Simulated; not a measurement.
# BaLu4Sn3, r2SCAN: a self-consistent calculation at fixed positions

Program: an electronic-structure code (development build), plane waves with its own PAW datasets. The cell is a known structure type with other elements put in, at an estimated volume. It was generated, and needn't be a real material.

## Input

Lengths are in Å, energies in eV and positions fractional. Keys for the starting density, mixing and convergence are left out.

```yaml
crystal:
  lattice:
    - [5.29255, 0.0, 0.0]
    - [0.0, 5.29255, 0.0]
    - [0.0, 0.0, 9.887308]
  atoms:
    - { symbol: Ba, position: [0.0, 0.0, 0.0] }
    - { symbol: Lu, position: [0.0, 0.5, 0.3176] }
    - { symbol: Lu, position: [0.5, 0.0, 0.3176] }
    - { symbol: Lu, position: [0.0, 0.5, 0.6824] }
    - { symbol: Lu, position: [0.5, 0.0, 0.6824] }
    - { symbol: Sn, position: [0.0, 0.0, 0.5] }
    - { symbol: Sn, position: [0.5, 0.5, 0.1427] }
    - { symbol: Sn, position: [0.5, 0.5, 0.8573] }
kpoints:
  mp_grid: { grid: [4, 4, 2], shift: [0.0, 0.0, 0.5] }
magnetization:
  spin_polarized: false
scf:
  occupations: { method: fermi_dirac }
  lower_state_search: "off"
hamiltonian:
  pseudopotentials: { kind: paw }
  xc: r2scan
basis:
  ecutwfc: 500
```

## Result

- Free energy: -83058.8935 eV per cell, -10382.3617 eV per atom (its zero depends on the PAW datasets)
- Energy extrapolated to zero smearing: -83058.8095 eV per cell
- Valence electrons: 152
- k-points at the start of the run: 6
- Spin: not polarised

Electrons near each atom are the smooth valence density's integral over a sphere (radii in Å: Ba 1.40, Lu 1.40, Sn 1.40). The spheres may overlap, only waves up to 11 Å⁻¹ are summed, and the values aren't ionic charges.

| Atom | Electrons |
|---|---|
| Ba 1 | 7.32 |
| Lu 2 | 22.70 |
| Lu 3 | 22.70 |
| Lu 4 | 22.70 |
| Lu 5 | 22.70 |
| Sn 6 | 12.38 |
| Sn 7 | 12.35 |
| Sn 8 | 12.35 |

Long-wave Fourier components of the smooth valence density, as its integral over the cell times exp(-iG·r), in electrons:

| h k l | d, Å | Re | Im |
|---|---|---|---|
| 0 0 1 | 9.887 | -27.3 | 0.00 |
| 0 1 0 | 5.293 | -4.91 | 0.00 |
| 1 0 0 | 5.293 | -4.91 | 0.00 |
| 0 0 2 | 4.944 | -43.4 | 0.00 |
| 0 1 1 | 4.666 | -18.6 | 0.00 |
| 0 1 -1 | 4.666 | -18.6 | 0.00 |
| 1 0 1 | 4.666 | -18.6 | 0.00 |
| 1 0 -1 | 4.666 | -18.6 | 0.00 |
| 1 1 0 | 3.742 | -42.4 | 0.00 |
| 1 -1 0 | 3.742 | -42.4 | 0.00 |
| 0 1 2 | 3.613 | 18.1 | 0.00 |
| 0 1 -2 | 3.613 | 18.1 | 0.00 |
| 1 0 2 | 3.613 | 18.1 | 0.00 |
| 1 0 -2 | 3.613 | 18.1 | 0.00 |

This state isn't known to be the ground state.
